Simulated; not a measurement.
# PbTiO3, B3LYP: a self-consistent calculation at fixed positions

Program: an electronic-structure code (development build), plane waves with its own PAW datasets. The cell is strained, with displaced atoms. It was generated, and needn't be a real material.

## Input

Lengths are in Å, energies in eV and positions fractional. Keys for the starting density, mixing and convergence are left out.

```yaml
crystal:
  lattice:
    - [3.89345, 0.008643, -0.042575]
    - [0.008643, 4.115429, 0.017441]
    - [-0.042575, 0.017441, 3.891415]
  atoms:
    - { symbol: Pb, position: [0.020053, 0.994274, 0.954232], spin: 0.0 }
    - { symbol: Ti, position: [0.488883, 0.491335, 0.476959], spin: 1.0 }
    - { symbol: O, position: [0.030642, 0.536061, 0.50283], spin: 0.0 }
    - { symbol: O, position: [0.47092, 0.014927, 0.479], spin: 0.0 }
    - { symbol: O, position: [0.519557, 0.46155, 0.973235], spin: 0.0 }
kpoints:
  mp_grid: { grid: [3, 3, 3], shift: [0, 0, 0] }
magnetization:
  spin_polarized: true
scf:
  occupations: { method: gaussian, width: 0.0149 }
hamiltonian:
  pseudopotentials: { kind: paw }
  xc: b3lyp
basis:
  ecutwfc: 420
```

## Result

The hybrid ran on the mesh above. Its free energy and density were then corrected to a 5×5×5 mesh, by adding the change that a BLYP run showed between the two meshes.

- Free energy: -16138.9189 eV per cell, -3227.7838 eV per atom (its zero depends on the PAW datasets)
- Valence electrons: 44
- k-points at the start of the run: 14
- Spin: collinear, with every site's spin moment under 0.01 μB

Electrons near each atom are the smooth valence density's integral over a sphere (radii in Å: Pb 1.40, Ti 1.40, O 0.95). The spheres may overlap, only waves up to 11 Å⁻¹ are summed, and the values aren't ionic charges.

| Atom | Electrons |
|---|---|
| Pb 1 | 11.78 |
| Ti 2 | 11.89 |
| O 3 | 5.78 |
| O 4 | 5.72 |
| O 5 | 5.76 |

Long-wave Fourier components of the smooth valence density, as the integral over the cell of the density times exp(-iG·r), in electrons:

| h k l | d, Å | Re | Im |
|---|---|---|---|
| 0 1 0 | 4.115 | -4.08 | -0.72 |
| 1 0 0 | 3.893 | -4.38 | -3.05 |
| 0 0 1 | 3.891 | -4.64 | 1.67 |
| 0 1 1 | 2.840 | 9.17 | 0.60 |
| 1 1 0 | 2.834 | 9.72 | 2.19 |
| 1 -1 0 | 2.822 | 9.17 | -3.90 |
| 0 1 -1 | 2.815 | 9.14 | -2.56 |
| 1 0 -1 | 2.783 | 8.89 | -0.98 |
| 1 0 1 | 2.722 | 8.67 | 4.52 |
| 1 -1 -1 | 2.308 | 9.78 | -2.78 |
| 1 1 -1 | 2.302 | 10.1 | -3.67 |
| 1 1 1 | 2.280 | 10.1 | -0.18 |
| 1 -1 1 | 2.261 | 10.2 | 0.56 |
| 0 2 0 | 2.058 | 18.3 | 0.34 |

This state isn't known to be the ground state. A hybrid can settle in a wrong state on a partly filled d or f shell, so these values are doubtful.
